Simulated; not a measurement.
# PbTiO3, B3LYP: a self-consistent calculation at fixed positions

Program: an electronic-structure code (development build), plane waves with its own PAW datasets. The cell matches entry 2107525 of the Crystallography Open Database, at 1.036 times its volume per atom.

## Input

Lengths are in Å, energies in eV and positions fractional. Keys for the starting density, mixing and convergence are left out.

```yaml
crystal:
  lattice:
    - [3.98001861, 0.0, 0.0]
    - [0.0, 3.98001861, 0.0]
    - [0.0, 0.0, 4.11599423]
  atoms:
    - { symbol: Pb, position: [0.0, 0.0, 0.0], spin: 0.0 }
    - { symbol: Ti, position: [0.5, 0.5, 0.5284], spin: 1.0 }
    - { symbol: O, position: [0.5, 0.5, 0.084], spin: 0.0 }
    - { symbol: O, position: [0.5, 0.0, 0.582], spin: 0.0 }
    - { symbol: O, position: [0.0, 0.5, 0.582], spin: 0.0 }
kpoints:
  mp_grid: { grid: [3, 3, 3], shift: [0, 0, 0] }
magnetization:
  spin_polarized: true
scf:
  occupations: { method: fermi_dirac }
hamiltonian:
  pseudopotentials: { kind: paw }
  xc: b3lyp
basis:
  ecutwfc: 420
```

## Result

The hybrid ran on the mesh above. Its free energy and density were then corrected to a 5×5×5 mesh, by adding the change that a BLYP run showed between the two meshes.

- Free energy: -16139.2973 eV per cell, -3227.8595 eV per atom (its zero depends on the PAW datasets)
- Valence electrons: 44
- k-points at the start of the run: 6
- Spin: collinear, with every site's spin moment under 0.01 μB

Electrons near each atom are the smooth valence density's integral over a sphere (radii in Å: Pb 1.40, Ti 1.40, O 0.95). The spheres may overlap, only waves up to 11 Å⁻¹ are summed, and the values aren't ionic charges.

| Atom | Electrons |
|---|---|
| Pb 1 | 11.75 |
| Ti 2 | 11.67 |
| O 3 | 5.72 |
| O 4 | 5.73 |
| O 5 | 5.73 |

Long-wave Fourier components of the smooth valence density, as its integral over the cell times exp(-iG·r), in electrons:

| h k l | d, Å | Re | Im |
|---|---|---|---|
| 0 0 1 | 4.116 | -3.59 | 4.01 |
| 0 1 0 | 3.980 | -4.33 | 0.00 |
| 1 0 0 | 3.980 | -4.33 | 0.00 |
| 0 1 1 | 2.861 | 10.0 | 1.01 |
| 0 1 -1 | 2.861 | 10.0 | -1.01 |
| 1 0 1 | 2.861 | 10.0 | 1.01 |
| 1 0 -1 | 2.861 | 10.0 | -1.01 |
| 1 1 0 | 2.814 | 9.33 | 0.00 |
| 1 -1 0 | 2.814 | 9.33 | 0.00 |
| 1 1 1 | 2.323 | 9.49 | -4.52 |
| 1 1 -1 | 2.323 | 9.49 | 4.52 |
| 1 -1 1 | 2.323 | 9.49 | -4.52 |
| 1 -1 -1 | 2.323 | 9.49 | 4.52 |
| 0 0 2 | 2.058 | 13.9 | -9.97 |

This state isn't known to be the ground state. A hybrid can settle in a wrong state on a partly filled d or f shell, so these values are doubtful.
